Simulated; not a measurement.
# Th2Cl8, PBE: a self-consistent calculation at fixed positions

Program: an electronic-structure code (development build), plane waves with its own PAW datasets. The cell is strained, with displaced atoms. It was generated, and needn't be a real material.

## Input

Lengths are in Å, energies in eV and positions fractional. Keys for the starting density, mixing and convergence are left out.

```yaml
crystal:
  lattice:
    - [-4.2942, 4.297471, 3.785507]
    - [4.292439, -4.30098, 3.787489]
    - [4.298961, 4.30574, -3.789488]
  atoms:
    - { symbol: Th, position: [0.140131, 0.906128, 0.214384] }
    - { symbol: Th, position: [0.902465, 0.148256, 0.773236] }
    - { symbol: Cl, position: [0.374133, 0.801423, 0.548235] }
    - { symbol: Cl, position: [0.804306, 0.748346, 0.420197] }
    - { symbol: Cl, position: [0.768325, 0.800543, 0.921521] }
    - { symbol: Cl, position: [0.791423, 0.379099, 0.066407] }
    - { symbol: Cl, position: [0.633901, 0.194661, 0.435556] }
    - { symbol: Cl, position: [0.204009, 0.63457, 0.903121] }
    - { symbol: Cl, position: [0.265224, 0.215184, 0.095743] }
    - { symbol: Cl, position: [0.180989, 0.260797, 0.542623] }
kpoints:
  mp_grid: { grid: [3, 3, 3], shift: [0.0, 0.5, 0.5] }
magnetization:
  spin_polarized: false
scf:
  occupations: { method: fermi_dirac }
  lower_state_search: "off"
hamiltonian:
  pseudopotentials: { kind: paw }
  xc: pbe
basis:
  ecutwfc: 420
```

## Result

- Free energy: -35123.6505 eV per cell, -3512.3650 eV per atom (its zero depends on the PAW datasets)
- Energy extrapolated to zero smearing: -35123.6505 eV per cell
- Valence electrons: 80
- k-points at the start of the run: 14
- Spin: not polarised

Electrons near each atom are the smooth valence density's integral over a sphere (radii in Å: Th 1.40, Cl 1.28). The spheres may overlap, only waves up to 11 Å⁻¹ are summed, and the values aren't ionic charges.

| Atom | Electrons |
|---|---|
| Th 1 | 8.56 |
| Th 2 | 8.39 |
| Cl 3 | 6.20 |
| Cl 4 | 6.20 |
| Cl 5 | 6.32 |
| Cl 6 | 6.20 |
| Cl 7 | 6.25 |
| Cl 8 | 6.24 |
| Cl 9 | 6.37 |
| Cl 10 | 6.24 |

Long-wave Fourier components of the smooth valence density, as its integral over the cell times exp(-iG·r), in electrons:

| h k l | d, Å | Re | Im |
|---|---|---|---|
| 0 0 1 | 6.083 | 1.26 | -1.34 |
| 1 -1 0 | 6.076 | 1.92 | -0.02 |
| 0 1 -1 | 5.687 | -6.92 | 2.85 |
| 1 0 -1 | 5.682 | 12.7 | -2.01 |
| 1 0 0 | 5.682 | 11.6 | -1.11 |
| 0 1 0 | 5.680 | 10.1 | -1.63 |
| 1 -1 1 | 4.302 | -18.0 | -5.15 |
| 1 -1 -1 | 4.296 | 19.9 | -0.42 |
| 1 1 -1 | 3.787 | 3.61 | -1.20 |
| 0 1 -2 | 3.432 | 3.76 | 1.13 |
| 1 0 -2 | 3.429 | 4.93 | 0.62 |
| 1 0 1 | 3.429 | 4.12 | 1.95 |
| 1 -2 1 | 3.429 | 1.78 | -1.39 |
| 2 -1 0 | 3.427 | 7.48 | 1.24 |

This state isn't known to be the ground state.
